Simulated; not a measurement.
# MnIr, r2SCAN: a self-consistent calculation at fixed positions

Program: an electronic-structure code (development build), plane waves with its own PAW datasets. The cell is a known structure type with other elements put in, at an estimated volume. It was generated, and needn't be a real material.

## Input

Lengths are in Å, energies in eV and positions fractional. Keys for the starting density, mixing and convergence are left out.

```yaml
crystal:
  lattice:
    - [0.0, 2.409237, 2.409237]
    - [2.409237, 0.0, 2.409237]
    - [2.409237, 2.409237, 0.0]
  atoms:
    - { symbol: Mn, position: [0.0, 0.0, 0.0] }
    - { symbol: Ir, position: [0.5, 0.5, 0.5] }
kpoints:
  mp_grid: { grid: [6, 6, 6], shift: [0.0, 0.0, 0.0] }
magnetization:
  spin_polarized: false
scf:
  occupations: { method: fermi_dirac }
  lower_state_search: "off"
hamiltonian:
  pseudopotentials: { kind: paw }
  xc: r2scan
basis:
  ecutwfc: 500
```

## Result

- Free energy: -15850.3084 eV per cell, -7925.1542 eV per atom (its zero depends on the PAW datasets)
- Energy extrapolated to zero smearing: -15850.2299 eV per cell
- Valence electrons: 32
- k-points at the start of the run: 16
- Spin: not polarised

Electrons near each atom are the smooth valence density's integral over a sphere (radii in Å: Mn 1.40, Ir 1.40). The spheres may overlap, only waves up to 11 Å⁻¹ are summed, and the values aren't ionic charges.

| Atom | Electrons |
|---|---|
| Mn 1 | 15.23 |
| Ir 2 | 16.27 |

Long-wave Fourier components of the smooth valence density, as its integral over the cell times exp(-iG·r), in electrons:

| h k l | d, Å | Re | Im |
|---|---|---|---|
| 0 0 1 | 2.782 | 0.70 | 0.00 |
| 0 1 0 | 2.782 | 0.70 | 0.00 |
| 1 0 0 | 2.782 | 0.70 | 0.00 |
| 1 1 1 | 2.782 | 0.70 | 0.00 |
| 0 1 1 | 2.409 | 16.5 | 0.00 |
| 1 0 1 | 2.409 | 16.5 | 0.00 |
| 1 1 0 | 2.409 | 16.5 | 0.00 |
| 0 1 -1 | 1.704 | 10.3 | 0.00 |
| 1 0 -1 | 1.704 | 10.3 | 0.00 |
| 1 1 2 | 1.704 | 10.3 | 0.00 |
| 1 2 1 | 1.704 | 10.3 | 0.00 |
| 1 -1 0 | 1.704 | 10.3 | 0.00 |
| 2 1 1 | 1.704 | 10.3 | 0.00 |
| 0 1 2 | 1.453 | 2.32 | 0.00 |

This state isn't known to be the ground state.
